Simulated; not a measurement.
# Pd4Pb2Sm4, PBE: a self-consistent calculation at fixed positions

Program: an electronic-structure code (development build), plane waves with its own PAW datasets. The cell is a crystal's, with a point defect. It was generated, and needn't be a real material.

## Input

Lengths are in Å, energies in eV and positions fractional. Keys for the starting density, mixing and convergence are left out.

```yaml
crystal:
  lattice:
    - [7.755882, -0.013698, 0.204053]
    - [-0.013698, 7.423764, -0.372771]
    - [0.098211, -0.179416, 3.77467]
  atoms:
    - { symbol: Pd, position: [0.375868, 0.870751, 0.98027] }
    - { symbol: Pd, position: [0.148192, 0.372159, 0.000356] }
    - { symbol: Pd, position: [0.626392, 0.129516, 0.037488] }
    - { symbol: Pb, position: [0.847511, 0.617431, 0.014508] }
    - { symbol: Sm, position: [0.181715, 0.664066, 0.510668] }
    - { symbol: Sm, position: [0.343756, 0.188187, 0.489386] }
    - { symbol: Sm, position: [0.814804, 0.328848, 0.520021] }
    - { symbol: Sm, position: [0.668733, 0.834003, 0.526686] }
    - { symbol: Pd, position: [0.00501, 0.985926, 0.030307] }
    - { symbol: Pb, position: [0.505389, 0.504543, 0.992797] }
kpoints:
  mp_grid: { grid: [3, 3, 5], shift: [0.5, 0.5, 0.0] }
magnetization:
  spin_polarized: false
scf:
  occupations: { method: fermi_dirac }
  lower_state_search: "off"
hamiltonian:
  pseudopotentials: { kind: paw }
  xc: pbe
basis:
  ecutwfc: 420
```

## Result

- Free energy: -84668.2745 eV per cell, -8466.8274 eV per atom (its zero depends on the PAW datasets)
- Energy extrapolated to zero smearing: -84666.7748 eV per cell
- Valence electrons: 164
- k-points at the start of the run: 23
- Spin: not polarised

Electrons near each atom are the smooth valence density's integral over a sphere (radii in Å: Pd 1.40, Pb 1.40, Sm 1.40). The spheres may overlap, only waves up to 11 Å⁻¹ are summed, and the values aren't ionic charges.

| Atom | Electrons |
|---|---|
| Pd 1 | 17.43 |
| Pd 2 | 17.41 |
| Pd 3 | 17.49 |
| Pb 4 | 12.52 |
| Sm 5 | 13.82 |
| Sm 6 | 13.86 |
| Sm 7 | 13.91 |
| Sm 8 | 13.93 |
| Pd 9 | 17.08 |
| Pb 10 | 12.28 |

Long-wave Fourier components of the smooth valence density, as its integral over the cell times exp(-iG·r), in electrons:

| h k l | d, Å | Re | Im |
|---|---|---|---|
| 1 0 0 | 7.748 | -5.51 | -2.39 |
| 0 1 0 | 7.398 | 4.83 | -2.99 |
| 1 1 0 | 5.351 | -8.89 | 2.96 |
| 1 -1 0 | 5.350 | -12.2 | 3.17 |
| 2 0 0 | 3.874 | -8.18 | -5.34 |
| 0 0 1 | 3.757 | 30.2 | -1.42 |
| 0 2 0 | 3.699 | -1.82 | 7.55 |
| 0 1 -1 | 3.490 | 11.5 | 2.44 |
| 1 0 1 | 3.452 | 2.36 | -5.90 |
| 2 1 0 | 3.432 | 6.83 | 3.77 |
| 2 -1 0 | 3.432 | 16.1 | 0.19 |
| 1 2 0 | 3.338 | 14.5 | 6.32 |
| 1 -2 0 | 3.338 | 0.54 | -2.93 |
| 1 0 -1 | 3.313 | -0.21 | -1.95 |

This state isn't known to be the ground state.
